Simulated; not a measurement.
# Y4F12, a composed functional: a self-consistent calculation at fixed positions

Program: an electronic-structure code (development build), plane waves with its own PAW datasets. The cell matches entry 9017377 of the Crystallography Open Database, at 1.046 times its volume per atom.

## Input

Lengths are in Å, energies in eV and positions fractional. Keys for the starting density, mixing and convergence are left out.

```yaml
crystal:
  lattice:
    - [6.450644, 0.0, 0.0]
    - [0.0, 6.959086, 0.0]
    - [0.0, 0.0, 4.462363]
  atoms:
    - { symbol: "Y", position: [0.3673, 0.25, 0.0591] }
    - { symbol: "Y", position: [0.1327, 0.75, 0.5591] }
    - { symbol: "Y", position: [0.8673, 0.25, 0.4409] }
    - { symbol: "Y", position: [0.6327, 0.75, 0.9409] }
    - { symbol: F, position: [0.5227, 0.25, 0.591] }
    - { symbol: F, position: [0.9773, 0.75, 0.091] }
    - { symbol: F, position: [0.0227, 0.25, 0.909] }
    - { symbol: F, position: [0.4773, 0.75, 0.409] }
    - { symbol: F, position: [0.1652, 0.0643, 0.3755] }
    - { symbol: F, position: [0.3348, 0.9357, 0.8755] }
    - { symbol: F, position: [0.6652, 0.4357, 0.1245] }
    - { symbol: F, position: [0.8348, 0.5643, 0.6245] }
    - { symbol: F, position: [0.8348, 0.9357, 0.6245] }
    - { symbol: F, position: [0.6652, 0.0643, 0.1245] }
    - { symbol: F, position: [0.3348, 0.5643, 0.8755] }
    - { symbol: F, position: [0.1652, 0.4357, 0.3755] }
kpoints:
  mp_grid: { grid: [3, 3, 4], shift: [0.0, 0.0, 0.5] }
magnetization:
  spin_polarized: false
scf:
  occupations: { method: fermi_dirac }
  lower_state_search: "off"
hamiltonian:
  pseudopotentials: { kind: paw }
  xc: { exchange: { b88: 0.88, rpbe: 0.12 }, correlation: pbe }
basis:
  ecutwfc: 420
```

## Result

- Free energy: -25197.0467 eV per cell, -1574.8154 eV per atom (its zero depends on the PAW datasets)
- Energy extrapolated to zero smearing: -25197.0467 eV per cell
- Valence electrons: 128
- k-points at the start of the run: 8
- Spin: not polarised

Electrons near each atom are the smooth valence density's integral over a sphere (radii in Å: Y 1.40, F 0.96). The spheres may overlap, only waves up to 11 Å⁻¹ are summed, and the values aren't ionic charges.

| Atom | Electrons |
|---|---|
| Y 1 | 8.77 |
| Y 2 | 8.77 |
| Y 3 | 8.77 |
| Y 4 | 8.77 |
| F 5 | 6.74 |
| F 6 | 6.74 |
| F 7 | 6.74 |
| F 8 | 6.74 |
| F 9 | 6.76 |
| F 10 | 6.76 |
| F 11 | 6.76 |
| F 12 | 6.76 |
| F 13 | 6.76 |
| F 14 | 6.76 |
| F 15 | 6.76 |
| F 16 | 6.76 |

Long-wave Fourier components of the smooth valence density, as its integral over the cell times exp(-iG·r), in electrons:

| h k l | d, Å | Re | Im |
|---|---|---|---|
| 0 1 1 | 3.756 | -9.66 | 0.00 |
| 0 1 -1 | 3.756 | 9.66 | 0.00 |
| 1 0 1 | 3.670 | -13.1 | 0.00 |
| 1 0 -1 | 3.670 | -13.1 | 0.00 |
| 0 2 0 | 3.479 | -15.0 | 0.00 |
| 1 1 1 | 3.246 | -7.33 | 0.00 |
| 1 1 -1 | 3.246 | -7.33 | 0.00 |
| 1 -1 1 | 3.246 | 7.33 | 0.00 |
| 1 -1 -1 | 3.246 | 7.33 | 0.00 |
| 2 0 0 | 3.225 | -2.24 | 0.00 |
| 2 1 0 | 2.926 | -1.01 | 0.00 |
| 2 -1 0 | 2.926 | 1.01 | 0.00 |
| 2 0 1 | 2.614 | -15.6 | 0.00 |
| 2 0 -1 | 2.614 | 15.6 | 0.00 |

This state isn't known to be the ground state.
